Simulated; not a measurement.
# CdCF6, a composed functional: a self-consistent calculation at fixed positions

Program: an electronic-structure code (development build), plane waves with its own PAW datasets. The cell is a known structure type with other elements put in, at an estimated volume. It was generated, and needn't be a real material.

## Input

Lengths are in Å, energies in eV and positions fractional. Keys for the starting density, mixing and convergence are left out.

```yaml
crystal:
  lattice:
    - [2.565916, 4.444296, 0.0]
    - [-2.565916, 4.444296, 0.0]
    - [0.0, -2.962864, 4.684214]
  atoms:
    - { symbol: Cd, position: [0.5, 0.5, 0.5] }
    - { symbol: C, position: [0.0, 0.0, 0.0] }
    - { symbol: F, position: [0.22, 0.63, 0.775] }
    - { symbol: F, position: [0.925, 0.22, 0.775] }
    - { symbol: F, position: [0.63, 0.925, 0.775] }
    - { symbol: F, position: [0.78, 0.37, 0.225] }
    - { symbol: F, position: [0.075, 0.78, 0.225] }
    - { symbol: F, position: [0.37, 0.075, 0.225] }
kpoints:
  mp_grid: { grid: [4, 4, 4], shift: [0.0, 0.0, 0.0] }
magnetization:
  spin_polarized: false
scf:
  occupations: { method: fermi_dirac }
  lower_state_search: "off"
hamiltonian:
  pseudopotentials: { kind: paw }
  xc:
    exchange: { pbe: { weight: 1.0, kappa: 0.903, mu: 0.1338 } }
    correlation: lda
basis:
  ecutwfc: 420
```

## Result

- Free energy: -13338.3129 eV per cell, -1667.2891 eV per atom (its zero depends on the PAW datasets)
- Energy extrapolated to zero smearing: -13338.3123 eV per cell
- Valence electrons: 66
- k-points at the start of the run: 14
- Spin: not polarised

Electrons near each atom are the smooth valence density's integral over a sphere (radii in Å: Cd 1.40, C 1.06, F 0.96). The spheres may overlap, only waves up to 11 Å⁻¹ are summed, and the values aren't ionic charges.

| Atom | Electrons |
|---|---|
| Cd 1 | 18.55 |
| C 2 | 2.94 |
| F 3 | 6.58 |
| F 4 | 6.58 |
| F 5 | 6.58 |
| F 6 | 6.58 |
| F 7 | 6.58 |
| F 8 | 6.58 |

Long-wave Fourier components of the smooth valence density, as its integral over the cell times exp(-iG·r), in electrons:

| h k l | d, Å | Re | Im |
|---|---|---|---|
| 0 0 1 | 4.684 | -7.72 | 0.00 |
| 1 1 -1 | 4.237 | -8.47 | 0.00 |
| 0 1 0 | 4.237 | -8.47 | 0.00 |
| 1 0 0 | 4.237 | -8.47 | 0.00 |
| 0 1 -1 | 3.756 | 20.4 | 0.00 |
| 1 0 -1 | 3.756 | 20.4 | 0.00 |
| 1 1 0 | 3.756 | 20.4 | 0.00 |
| 1 1 -2 | 2.756 | 12.8 | 0.00 |
| 0 1 1 | 2.756 | 12.8 | 0.00 |
| 1 0 1 | 2.756 | 12.8 | 0.00 |
| 1 2 -1 | 2.566 | -0.28 | 0.00 |
| 2 1 -1 | 2.566 | -0.28 | 0.00 |
| 1 -1 0 | 2.566 | -0.28 | 0.00 |
| 0 1 -2 | 2.375 | -13.0 | 0.00 |

This state isn't known to be the ground state.
